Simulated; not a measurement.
# SnP, PBE: a self-consistent calculation at fixed positions

Program: an electronic-structure code (development build), plane waves with its own PAW datasets. The cell is strained, with displaced atoms. It was generated, and needn't be a real material.

## Input

Lengths are in Å, energies in eV and positions fractional. Keys for the starting density, mixing and convergence are left out.

```yaml
crystal:
  lattice:
    - [-0.073071, 4.020975, -0.11005]
    - [3.762525, -0.073071, 0.035642]
    - [1.816988, 2.059599, -3.043655]
  atoms:
    - { symbol: Sn, position: [0.146326, 0.014819, 0.80806] }
    - { symbol: P, position: [0.366756, 0.412076, 0.172733] }
kpoints:
  mp_grid: { grid: [6, 6, 6], shift: [0.0, 0.0, 0.5] }
magnetization:
  spin_polarized: false
scf:
  occupations: { method: gaussian, width: 0.0466 }
  lower_state_search: "off"
hamiltonian:
  pseudopotentials: { kind: paw }
  xc: pbe
basis:
  ecutwfc: 420
```

## Result

- Free energy: -6777.0702 eV per cell, -3388.5351 eV per atom (its zero depends on the PAW datasets)
- Energy extrapolated to zero smearing: -6777.0700 eV per cell
- Valence electrons: 19
- k-points at the start of the run: 108
- Spin: not polarised

Electrons near each atom are the smooth valence density's integral over a sphere (radii in Å: Sn 1.40, P 1.39). The spheres may overlap, only waves up to 11 Å⁻¹ are summed, and the values aren't ionic charges.

| Atom | Electrons |
|---|---|
| Sn 1 | 12.60 |
| P 2 | 5.00 |

Long-wave Fourier components of the smooth valence density, as its integral over the cell times exp(-iG·r), in electrons:

| h k l | d, Å | Re | Im |
|---|---|---|---|
| 1 0 1 | 3.426 | 6.36 | 3.14 |
| 1 0 0 | 3.255 | 3.85 | -8.48 |
| 0 1 0 | 3.212 | 6.78 | -1.91 |
| 0 1 1 | 3.163 | 2.04 | 8.62 |
| 0 0 1 | 3.003 | 3.71 | 5.88 |
| 1 -1 0 | 2.796 | 6.65 | -5.21 |
| 1 1 1 | 2.695 | 8.58 | 1.83 |
| 1 -1 1 | 2.101 | 5.38 | 1.69 |
| 1 1 2 | 2.031 | 1.07 | 4.98 |
| 2 0 1 | 2.007 | 4.52 | -2.96 |
| 1 -1 -1 | 1.996 | -2.34 | -4.39 |
| 1 1 0 | 1.981 | 2.69 | -4.13 |
| 0 2 1 | 1.880 | 2.65 | 4.11 |
| 1 0 2 | 1.832 | 0.41 | 4.55 |

This state isn't known to be the ground state.
